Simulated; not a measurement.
# Co4Tb2, PBE: a self-consistent calculation at fixed positions

Program: an electronic-structure code (development build), plane waves with its own PAW datasets. The cell is strained, with displaced atoms. It was generated, and needn't be a real material.

## Input

Lengths are in Å, energies in eV and positions fractional. Keys for the starting density, mixing and convergence are left out.

```yaml
crystal:
  lattice:
    - [5.198488, -0.024791, -0.016589]
    - [-2.620713, 4.518239, -0.017111]
    - [0.000711, -3.027945, 4.301774]
  atoms:
    - { symbol: Co, position: [0.558196, 0.082707, 0.122756] }
    - { symbol: Co, position: [0.034205, 0.508644, 0.037143] }
    - { symbol: Co, position: [0.490438, 0.566646, 0.025425] }
    - { symbol: Co, position: [0.541966, 0.099776, 0.535979] }
    - { symbol: Tb, position: [0.114733, 0.301239, 0.363061] }
    - { symbol: Tb, position: [0.891154, 0.785278, 0.636882] }
kpoints:
  mp_grid: { grid: [4, 5, 4], shift: [0.5, 0.0, 0.0] }
magnetization:
  spin_polarized: false
scf:
  occupations: { method: fermi_dirac }
  lower_state_search: "off"
hamiltonian:
  pseudopotentials: { kind: paw }
  xc: pbe
basis:
  ecutwfc: 420
```

## Result

- Free energy: -40381.3542 eV per cell, -6730.2257 eV per atom (its zero depends on the PAW datasets)
- Energy extrapolated to zero smearing: -40380.4912 eV per cell
- Valence electrons: 106
- k-points at the start of the run: 40
- Spin: not polarised

Electrons near each atom are the smooth valence density's integral over a sphere (radii in Å: Co 1.39, Tb 1.40). The spheres may overlap, only waves up to 11 Å⁻¹ are summed, and the values aren't ionic charges.

| Atom | Electrons |
|---|---|
| Co 1 | 16.93 |
| Co 2 | 16.74 |
| Co 3 | 16.69 |
| Co 4 | 16.77 |
| Tb 5 | 17.13 |
| Tb 6 | 17.01 |

Long-wave Fourier components of the smooth valence density, as its integral over the cell times exp(-iG·r), in electrons:

| h k l | d, Å | Re | Im |
|---|---|---|---|
| 0 0 1 | 4.285 | 5.83 | -12.6 |
| 0 1 -1 | 4.267 | -5.62 | 4.26 |
| 1 -1 0 | 4.265 | -12.4 | 6.06 |
| 1 0 0 | 4.219 | -5.81 | 4.62 |
| 1 -1 1 | 3.698 | 8.19 | 21.0 |
| 1 0 -1 | 3.697 | 1.23 | -8.74 |
| 0 1 0 | 3.670 | -4.56 | -8.30 |
| 0 1 -2 | 2.630 | -24.4 | 9.90 |
| 1 -1 -1 | 2.619 | -19.6 | -1.89 |
| 1 -2 1 | 2.612 | 16.4 | 7.50 |
| 2 -1 0 | 2.599 | 21.6 | 1.67 |
| 1 0 1 | 2.598 | -16.0 | 1.52 |
| 1 1 -1 | 2.590 | 17.0 | -13.6 |
| 1 0 -2 | 2.241 | -27.2 | -12.6 |

This state isn't known to be the ground state.
